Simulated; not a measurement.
# PrV2Ge2, PBE: a self-consistent calculation at fixed positions

Program: an electronic-structure code (development build), plane waves with its own PAW datasets. The cell is a known structure type with other elements put in, at an estimated volume. It was generated, and needn't be a real material.

## Input

Lengths are in Å, energies in eV and positions fractional. Keys for the starting density, mixing and convergence are left out.

```yaml
crystal:
  lattice:
    - [0.0, 4.25397636, 0.0]
    - [4.25397636, 0.0, 0.0]
    - [2.12698818, 2.12698818, -4.9522322]
  atoms:
    - { symbol: Pr, position: [0.0, 0.0, 0.0] }
    - { symbol: V, position: [0.75, 0.25, 0.5] }
    - { symbol: V, position: [0.25, 0.75, 0.5] }
    - { symbol: Ge, position: [0.371, 0.371, 0.258] }
    - { symbol: Ge, position: [0.629, 0.629, 0.742] }
kpoints:
  mp_grid: { grid: [5, 5, 4], shift: [0.5, 0.5, 0.5] }
magnetization:
  spin_polarized: true
scf:
  occupations: { method: gaussian, width: 0.0625 }
hamiltonian:
  pseudopotentials: { kind: paw }
  xc: pbe
basis:
  ecutwfc: 420
```

## Result

- Free energy: -21350.7431 eV per cell, -4270.1486 eV per atom (its zero depends on the PAW datasets)
- Energy extrapolated to zero smearing: -21350.7326 eV per cell
- Valence electrons: 67
- k-points at the start of the run: 30
- Spin: collinear
- Total spin moment of the cell: about 3.4 μB

Electrons near each atom are the smooth valence density's integral over a sphere (radii in Å: Pr 1.40, V 1.40, Ge 1.40). The spheres may overlap, only waves up to 11 Å⁻¹ are summed, and the values aren't ionic charges. The spin moments are the program's own, from other spheres that don't overlap.

| Atom | Electrons | Spin moment, μB |
|---|---|---|
| Pr 1 | 10.43 | 2.09 |
| V 2 | 12.42 | 0.47 |
| V 3 | 12.42 | 0.47 |
| Ge 4 | 13.49 | -0.02 |
| Ge 5 | 13.49 | -0.02 |

Long-wave Fourier components of the smooth valence density, as its integral over the cell times exp(-iG·r), in electrons:

| h k l | d, Å | Re | Im |
|---|---|---|---|
| 0 0 1 | 4.952 | -13.7 | 0.00 |
| 0 1 0 | 3.909 | -7.58 | 0.00 |
| 0 1 1 | 3.909 | -7.58 | 0.00 |
| 1 0 0 | 3.909 | -7.58 | 0.00 |
| 1 0 1 | 3.909 | -7.58 | 0.00 |
| 1 1 1 | 3.008 | 8.35 | 0.00 |
| 1 -1 0 | 3.008 | 8.35 | 0.00 |
| 0 1 2 | 2.608 | 18.0 | 0.00 |
| 0 1 -1 | 2.608 | 18.0 | 0.00 |
| 1 0 2 | 2.608 | 18.0 | 0.00 |
| 1 0 -1 | 2.608 | 18.0 | 0.00 |
| 1 1 0 | 2.571 | 18.1 | 0.00 |
| 1 1 2 | 2.571 | 18.1 | 0.00 |
| 1 -1 1 | 2.571 | 18.1 | 0.00 |

This state isn't known to be the ground state. An open f shell has many self-consistent states, and a run often ends in a higher one.
